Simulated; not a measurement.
# InHo, a composed functional: a self-consistent calculation at fixed positions

Program: an electronic-structure code (development build), plane waves with its own PAW datasets. The cell is a known structure type with other elements put in, at an estimated volume. It was generated, and needn't be a real material.

## Input

Lengths are in Å, energies in eV and positions fractional. Keys for the starting density, mixing and convergence are left out.

```yaml
crystal:
  lattice:
    - [0.0, 3.185989, 3.185989]
    - [3.185989, 0.0, 3.185989]
    - [3.185989, 3.185989, 0.0]
  atoms:
    - { symbol: In, position: [0.0, 0.0, 0.0] }
    - { symbol: Ho, position: [0.25, 0.25, 0.25] }
kpoints:
  mp_grid: { grid: [5, 5, 5], shift: [0.0, 0.0, 0.0] }
magnetization:
  spin_polarized: false
scf:
  occupations: { method: gaussian, width: 0.0204 }
  lower_state_search: "off"
hamiltonian:
  pseudopotentials: { kind: paw }
  xc: { exchange: { b88: 0.4, rpw86: 0.6 }, correlation: pbesol }
basis:
  ecutwfc: 420
```

## Result

- Free energy: -17024.4915 eV per cell, -8512.2457 eV per atom (its zero depends on the PAW datasets)
- Energy extrapolated to zero smearing: -17024.4836 eV per cell
- Valence electrons: 34
- k-points at the start of the run: 10
- Spin: not polarised

Electrons near each atom are the smooth valence density's integral over a sphere (radii in Å: In 1.40, Ho 1.40). The spheres may overlap, only waves up to 11 Å⁻¹ are summed, and the values aren't ionic charges.

| Atom | Electrons |
|---|---|
| In 1 | 11.77 |
| Ho 2 | 19.13 |

Long-wave Fourier components of the smooth valence density, as its integral over the cell times exp(-iG·r), in electrons:

| h k l | d, Å | Re | Im |
|---|---|---|---|
| 0 0 1 | 3.679 | 8.90 | -15.3 |
| 0 1 0 | 3.679 | 8.90 | -15.3 |
| 1 0 0 | 3.679 | 8.90 | -15.3 |
| 1 1 1 | 3.679 | 8.90 | 15.3 |
| 0 1 1 | 3.186 | -6.23 | 0.00 |
| 1 0 1 | 3.186 | -6.23 | 0.00 |
| 1 1 0 | 3.186 | -6.23 | 0.00 |
| 0 1 -1 | 2.253 | 16.3 | 0.00 |
| 1 0 -1 | 2.253 | 16.3 | 0.00 |
| 1 1 2 | 2.253 | 16.3 | 0.00 |
| 1 2 1 | 2.253 | 16.3 | 0.00 |
| 1 -1 0 | 2.253 | 16.3 | 0.00 |
| 2 1 1 | 2.253 | 16.3 | 0.00 |
| 1 1 -1 | 1.921 | 4.35 | -8.98 |

A later search on this cell and these settings reached a state 29 meV per atom lower, so the state above isn't the ground state.
